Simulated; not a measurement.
# B12N11C, PBE: a self-consistent calculation at fixed positions

Program: an electronic-structure code (development build), plane waves with its own PAW datasets. The cell is a crystal's, with a point defect. It was generated, and needn't be a real material.

## Input

Lengths are in Å, energies in eV and positions fractional. Keys for the starting density, mixing and convergence are left out.

```yaml
crystal:
  lattice:
    - [0.0, 3.63750488, 3.63750488]
    - [3.63750488, 0.0, 3.63750488]
    - [5.45625733, 5.45625733, 0.0]
  atoms:
    - { symbol: B, position: [0.0, 0.0, 0.0] }
    - { symbol: B, position: [0.0, 0.0, 0.333333333] }
    - { symbol: B, position: [0.0, 0.0, 0.666666667] }
    - { symbol: B, position: [0.0, 0.5, 0.0] }
    - { symbol: B, position: [0.0, 0.5, 0.333333333] }
    - { symbol: B, position: [0.0, 0.5, 0.666666667] }
    - { symbol: B, position: [0.5, 0.0, 0.0] }
    - { symbol: B, position: [0.5, 0.0, 0.333333333] }
    - { symbol: B, position: [0.5, 0.0, 0.666666667] }
    - { symbol: B, position: [0.5, 0.5, 0.0] }
    - { symbol: B, position: [0.5, 0.5, 0.333333333] }
    - { symbol: B, position: [0.5, 0.5, 0.666666667] }
    - { symbol: "N", position: [0.125, 0.125, 0.083333333] }
    - { symbol: "N", position: [0.125, 0.125, 0.416666667] }
    - { symbol: "N", position: [0.125, 0.125, 0.75] }
    - { symbol: "N", position: [0.125, 0.625, 0.083333333] }
    - { symbol: "N", position: [0.125, 0.625, 0.416666667] }
    - { symbol: "N", position: [0.125, 0.625, 0.75] }
    - { symbol: "N", position: [0.625, 0.125, 0.083333333] }
    - { symbol: "N", position: [0.625, 0.125, 0.416666667] }
    - { symbol: "N", position: [0.625, 0.125, 0.75] }
    - { symbol: "N", position: [0.625, 0.625, 0.083333333] }
    - { symbol: "N", position: [0.625, 0.625, 0.416666667] }
    - { symbol: C, position: [0.625, 0.625, 0.75], spin: 1.0 }
kpoints:
  mp_grid: { grid: [4, 4, 3], shift: [0.5, 0.5, 0.5] }
magnetization:
  spin_polarized: true
scf:
  occupations: { method: gaussian, width: 0.0928 }
hamiltonian:
  pseudopotentials: { kind: paw }
  xc: pbe
basis:
  ecutwfc: 420
```

## Result

- Free energy: -6370.0238 eV per cell, -265.4177 eV per atom (its zero depends on the PAW datasets)
- Energy extrapolated to zero smearing: -6370.0198 eV per cell
- Valence electrons: 95
- k-points at the start of the run: 16
- Spin: collinear, with every site's spin moment under 0.01 μB

Electrons near each atom are the smooth valence density's integral over a sphere (radii in Å: B 1.15, N 1.02, C 1.06). The spheres may overlap, only waves up to 11 Å⁻¹ are summed, and the values aren't ionic charges.

| Atom | Electrons |
|---|---|
| B 1 | 4.20 |
| B 2 | 4.20 |
| B 3 | 4.19 |
| B 4 | 4.20 |
| B 5 | 4.20 |
| B 6 | 4.20 |
| B 7 | 4.20 |
| B 8 | 4.20 |
| B 9 | 4.20 |
| B 10 | 4.22 |
| B 11 | 4.20 |
| B 12 | 4.20 |
| N 13 | 5.46 |
| N 14 | 5.46 |
| N 15 | 5.44 |
| N 16 | 5.45 |
| N 17 | 5.45 |
| N 18 | 5.43 |
| N 19 | 5.45 |
| N 20 | 5.45 |
| N 21 | 5.43 |
| N 22 | 5.45 |
| N 23 | 5.45 |
| C 24 | 4.60 |

Long-wave Fourier components of the smooth valence density, as its integral over the cell times exp(-iG·r), in electrons:

| h k l | d, Å | Re | Im |
|---|---|---|---|
| 0 0 1 | 6.300 | 0.00 | -0.91 |
| 1 1 1 | 4.455 | -0.85 | -0.01 |
| 0 1 1 | 4.200 | 0.61 | 0.61 |
| 1 0 1 | 4.200 | 0.61 | 0.61 |
| 0 1 0 | 4.200 | 0.59 | -0.61 |
| 1 0 0 | 4.200 | 0.59 | -0.61 |
| 1 1 2 | 3.638 | 0.03 | -0.84 |
| 1 1 0 | 3.638 | 0.00 | 0.87 |
| 0 0 2 | 3.150 | 0.90 | -0.03 |
| 0 1 2 | 3.056 | -0.62 | 0.61 |
| 1 0 2 | 3.056 | -0.62 | 0.61 |
| 0 1 -1 | 3.056 | -0.63 | -0.60 |
| 1 0 -1 | 3.056 | -0.63 | -0.60 |
| 1 1 3 | 2.572 | 0.87 | 0.00 |

This state isn't known to be the ground state.
